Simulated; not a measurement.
# Ru2O4, HSE06: a self-consistent calculation at fixed positions

Program: an electronic-structure code (development build), plane waves with its own PAW datasets. The cell is strained, with displaced atoms. It was generated, and needn't be a real material.

## Input

Lengths are in Å, energies in eV and positions fractional. Keys for the starting density, mixing and convergence are left out.

```yaml
crystal:
  lattice:
    - [4.513488, -0.053411, -0.039308]
    - [-0.053411, 4.596343, -0.002824]
    - [-0.027099, -0.001947, 3.115272]
  atoms:
    - { symbol: Ru, position: [0.978752, 0.996918, 0.014451] }
    - { symbol: Ru, position: [0.503202, 0.457239, 0.485457] }
    - { symbol: O, position: [0.316051, 0.333963, 0.00111] }
    - { symbol: O, position: [0.211596, 0.78947, 0.457005] }
    - { symbol: O, position: [0.713824, 0.721017, 0.975478] }
    - { symbol: O, position: [0.814382, 0.17136, 0.509898] }
kpoints:
  mp_grid: { grid: [3, 3, 4], shift: [0, 0, 0] }
magnetization:
  spin_polarized: false
scf:
  occupations: { method: fermi_dirac, width: 0.071 }
hamiltonian:
  pseudopotentials: { kind: paw }
  xc: hse06
basis:
  ecutwfc: 420
```

## Result

The hybrid ran on the mesh above. Its free energy and density were then corrected to a 4×4×6 mesh, by adding the change that a PBE run showed between the two meshes.

- Free energy: -14023.1062 eV per cell, -2337.1844 eV per atom (its zero depends on the PAW datasets)
- Valence electrons: 56
- k-points at the start of the run: 19
- Spin: not polarised

Electrons near each atom are the smooth valence density's integral over a sphere (radii in Å: Ru 1.40, O 0.95). The spheres may overlap, only waves up to 11 Å⁻¹ are summed, and the values aren't ionic charges.

| Atom | Electrons |
|---|---|
| Ru 1 | 16.12 |
| Ru 2 | 15.84 |
| O 3 | 5.84 |
| O 4 | 5.68 |
| O 5 | 5.80 |
| O 6 | 5.84 |

Long-wave Fourier components of the smooth valence density, as the integral over the cell of the density times exp(-iG·r), in electrons:

| h k l | d, Å | Re | Im |
|---|---|---|---|
| 0 1 0 | 4.595 | 0.64 | -1.88 |
| 1 0 0 | 4.512 | -0.08 | 1.86 |
| 1 -1 0 | 3.258 | 21.9 | 0.42 |
| 1 1 0 | 3.182 | 21.7 | 6.26 |
| 0 0 1 | 3.115 | -0.04 | -2.05 |
| 1 0 -1 | 2.584 | 13.0 | 1.44 |
| 0 1 -1 | 2.580 | 10.0 | 2.78 |
| 0 1 1 | 2.576 | 10.9 | 2.28 |
| 1 0 1 | 2.543 | 9.32 | 0.90 |
| 0 2 0 | 2.298 | 3.03 | 4.50 |
| 1 -1 -1 | 2.264 | 12.9 | 2.25 |
| 2 0 0 | 2.256 | 2.65 | 3.55 |
| 1 1 -1 | 2.241 | -12.2 | 2.99 |
| 1 -1 1 | 2.239 | 11.3 | 2.14 |

This state isn't known to be the ground state.
